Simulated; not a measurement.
# YbGe2Al2, PBE +U: a self-consistent calculation at fixed positions

Program: an electronic-structure code (development build), plane waves with its own PAW datasets. The cell is a slab in vacuum. It was generated, and needn't be a real material.

## Input

Lengths are in Å, energies in eV and positions fractional. Keys for the starting density, mixing and convergence are left out.

```yaml
crystal:
  lattice:
    - [4.341864, 0.0, 0.0]
    - [2.104628, -3.712334, 0.0]
    - [0.0, 0.0, 15.457789]
  atoms:
    - { symbol: Yb, position: [0.033108, 0.976098, 0.414994] }
    - { symbol: Ge, position: [0.309709, 0.316963, 0.271828] }
    - { symbol: Ge, position: [0.632398, 0.686506, 0.059476] }
    - { symbol: Al, position: [0.312134, 0.299641, 0.109824] }
    - { symbol: Al, position: [0.587531, 0.749419, 0.243998] }
kpoints:
  mp_grid: { grid: [5, 5, 1], shift: [0.0, 0.5, 0.0] }
magnetization:
  spin_polarized: true
scf:
  occupations: { method: cold, width: 0.0818 }
hamiltonian:
  pseudopotentials: { kind: paw }
  xc: pbe
  hubbard:
    projectors: all-electron-ortho-atomic
    sites: [{ species: Yb, l: f, u_eff: 2.46 }]
basis:
  ecutwfc: 420
```

## Result

- Free energy: -23458.1736 eV per cell, -4691.6347 eV per atom (its zero depends on the PAW datasets)
- Energy extrapolated to zero smearing: -23458.1724 eV per cell
- Valence electrons: 58
- k-points at the start of the run: 13
- Spin: collinear, with every site's spin moment under 0.01 μB

Electrons near each atom are the smooth valence density's integral over a sphere (radii in Å: Yb 1.40, Ge 1.40, Al 1.40). The spheres may overlap, only waves up to 11 Å⁻¹ are summed, and the values aren't ionic charges.

| Atom | Electrons |
|---|---|
| Yb 1 | 21.97 |
| Ge 2 | 13.20 |
| Ge 3 | 12.84 |
| Al 4 | 2.06 |
| Al 5 | 2.17 |

Eigenvalues of the Hubbard occupation matrices (spin up; spin down):

- Yb 1 4f: 0.99 0.99 1.00 1.00 1.00 1.00 1.00; 0.99 0.99 1.00 1.00 1.00 1.00 1.00

Long-wave Fourier components of the smooth valence density, as its integral over the cell times exp(-iG·r), in electrons:

| h k l | d, Å | Re | Im |
|---|---|---|---|
| 0 0 1 | 15.458 | -6.96 | -35.3 |
| 0 0 2 | 7.729 | 5.79 | 11.7 |
| 0 0 3 | 5.153 | 9.91 | -20.2 |
| 0 0 4 | 3.864 | 0.06 | -1.24 |
| 1 0 0 | 3.777 | 5.44 | -6.37 |
| 1 1 0 | 3.719 | 4.89 | -3.29 |
| 0 1 0 | 3.712 | 9.19 | 2.77 |
| 1 0 1 | 3.669 | -30.8 | 9.89 |
| 1 0 -1 | 3.669 | -12.7 | 12.8 |
| 1 1 1 | 3.616 | -16.1 | -7.96 |
| 1 1 -1 | 3.616 | -22.3 | -9.51 |
| 0 1 1 | 3.610 | -23.1 | 4.38 |
| 0 1 -1 | 3.610 | -14.4 | 10.6 |
| 1 0 2 | 3.393 | 17.9 | 31.8 |

This state isn't known to be the ground state.
